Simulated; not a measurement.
# O5Si2Mg2, r2SCAN: a self-consistent calculation at fixed positions

Program: an electronic-structure code (development build), plane waves with its own PAW datasets. The cell is a crystal's, with a point defect. It was generated, and needn't be a real material.

## Input

Lengths are in Å, energies in eV and positions fractional. Keys for the starting density, mixing and convergence are left out.

```yaml
crystal:
  lattice:
    - [2.517997, 0.019347, -0.088315]
    - [1.227358, -4.024271, -0.090962]
    - [0.219101, -0.071, -6.118471]
  atoms:
    - { symbol: O, position: [0.044126, 0.882109, 0.747547] }
    - { symbol: O, position: [0.838699, 0.184244, 0.238603] }
    - { symbol: Si, position: [0.045422, 0.020323, 0.003526] }
    - { symbol: Si, position: [0.003973, 0.998426, 0.483063] }
    - { symbol: O, position: [0.572031, 0.734389, 0.055031] }
    - { symbol: O, position: [0.635874, 0.725613, 0.449816] }
    - { symbol: O, position: [0.337335, 0.275592, 0.941596] }
    - { symbol: Mg, position: [0.246116, 0.510558, 0.259959] }
    - { symbol: Mg, position: [0.773768, 0.51102, 0.74263] }
kpoints:
  mp_grid: { grid: [7, 5, 3], shift: [0.0, 0.5, 0.5] }
magnetization:
  spin_polarized: false
scf:
  occupations: { method: fermi_dirac, width: 0.0304 }
  lower_state_search: "off"
hamiltonian:
  pseudopotentials: { kind: paw }
  xc: r2scan
basis:
  ecutwfc: 500
```

## Result

- Free energy: -7975.9491 eV per cell, -886.2166 eV per atom (its zero depends on the PAW datasets)
- Energy extrapolated to zero smearing: -7975.9491 eV per cell
- Valence electrons: 58
- k-points at the start of the run: 53
- Spin: not polarised

Electrons near each atom are the smooth valence density's integral over a sphere (radii in Å: O 0.95, Si 1.40, Mg 1.40). The spheres may overlap, only waves up to 11 Å⁻¹ are summed, and the values aren't ionic charges.

| Atom | Electrons |
|---|---|
| O 1 | 6.18 |
| O 2 | 6.27 |
| Si 3 | 9.33 |
| Si 4 | 7.01 |
| O 5 | 6.20 |
| O 6 | 6.18 |
| O 7 | 6.26 |
| Mg 8 | 11.68 |
| Mg 9 | 10.62 |

Long-wave Fourier components of the smooth valence density, as its integral over the cell times exp(-iG·r), in electrons:

| h k l | d, Å | Re | Im |
|---|---|---|---|
| 0 0 1 | 6.106 | 4.47 | -1.89 |
| 0 1 0 | 4.033 | -8.54 | 4.48 |
| 0 1 1 | 3.403 | -2.53 | -3.14 |
| 0 1 -1 | 3.328 | 3.25 | -6.36 |
| 0 0 2 | 3.053 | -10.6 | 2.32 |
| 0 1 2 | 2.463 | 10.4 | 1.96 |
| 1 0 0 | 2.411 | -0.46 | 3.18 |
| 0 1 -2 | 2.406 | 5.71 | 3.92 |
| 1 1 0 | 2.388 | -0.03 | -3.01 |
| 1 0 1 | 2.291 | -8.27 | -0.30 |
| 1 1 1 | 2.282 | 5.94 | -0.57 |
| 1 0 -1 | 2.197 | 3.19 | -7.10 |
| 1 1 -1 | 2.170 | -8.27 | 3.08 |
| 0 0 3 | 2.035 | 2.43 | -2.53 |

This state isn't known to be the ground state.
